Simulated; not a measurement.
# Ca2Ir2F6, r2SCAN: a self-consistent calculation at fixed positions

Program: an electronic-structure code (development build), plane waves with its own PAW datasets. The cell is a known structure type with other elements put in, then strained and with its atoms displaced. It was generated, and needn't be a real material.

## Input

Lengths are in Å, energies in eV and positions fractional. Keys for the starting density, mixing and convergence are left out.

```yaml
crystal:
  lattice:
    - [3.187495, -0.005908, -0.010574]
    - [1.603054, -5.055405, -0.005873]
    - [0.02461, -0.000865, -7.402445]
  atoms:
    - { symbol: Ca, position: [0.297643, 0.486672, 0.02797] }
    - { symbol: Ca, position: [0.73285, 0.520009, 0.519446] }
    - { symbol: Ir, position: [0.008977, 0.993857, 0.772553] }
    - { symbol: Ir, position: [0.971439, 0.02954, 0.26077] }
    - { symbol: F, position: [0.901981, 0.147508, 0.990319] }
    - { symbol: F, position: [0.082426, 0.893994, 0.507169] }
    - { symbol: F, position: [0.625798, 0.748137, 0.808321] }
    - { symbol: F, position: [0.380253, 0.264098, 0.314064] }
    - { symbol: F, position: [0.585356, 0.756021, 0.201501] }
    - { symbol: F, position: [0.377624, 0.240282, 0.702744] }
kpoints:
  mp_grid: { grid: [6, 4, 3], shift: [0.0, 0.0, 0.5] }
magnetization:
  spin_polarized: false
scf:
  occupations: { method: fermi_dirac }
  lower_state_search: "off"
hamiltonian:
  pseudopotentials: { kind: paw }
  xc: r2scan
basis:
  ecutwfc: 500
```

## Result

- Free energy: -32394.1876 eV per cell, -3239.4188 eV per atom (its zero depends on the PAW datasets)
- Energy extrapolated to zero smearing: -32394.0842 eV per cell
- Valence electrons: 96
- k-points at the start of the run: 38
- Spin: not polarised

Electrons near each atom are the smooth valence density's integral over a sphere (radii in Å: Ca 1.40, Ir 1.40, F 0.96). The spheres may overlap, only waves up to 11 Å⁻¹ are summed, and the values aren't ionic charges.

| Atom | Electrons |
|---|---|
| Ca 1 | 8.55 |
| Ca 2 | 8.47 |
| Ir 3 | 16.80 |
| Ir 4 | 16.46 |
| F 5 | 6.95 |
| F 6 | 6.85 |
| F 7 | 6.82 |
| F 8 | 6.85 |
| F 9 | 6.78 |
| F 10 | 6.80 |

Long-wave Fourier components of the smooth valence density, as its integral over the cell times exp(-iG·r), in electrons:

| h k l | d, Å | Re | Im |
|---|---|---|---|
| 0 0 1 | 7.402 | 0.89 | 0.20 |
| 0 1 0 | 5.052 | 21.0 | -2.81 |
| 0 1 1 | 4.173 | -2.59 | -0.10 |
| 0 1 -1 | 4.173 | 2.55 | -3.02 |
| 0 0 2 | 3.701 | -17.4 | 2.75 |
| 1 1 0 | 3.043 | 17.9 | -1.71 |
| 1 0 0 | 3.037 | 10.7 | 1.07 |
| 0 1 2 | 2.986 | -21.2 | 7.21 |
| 0 1 -2 | 2.985 | -23.7 | -6.17 |
| 1 1 1 | 2.821 | 3.32 | 1.49 |
| 1 0 1 | 2.816 | -0.68 | 1.30 |
| 1 1 -1 | 2.808 | 0.59 | 3.81 |
| 1 0 -1 | 2.803 | -0.58 | -1.64 |
| 0 2 0 | 2.526 | 5.48 | -2.14 |

This state isn't known to be the ground state.
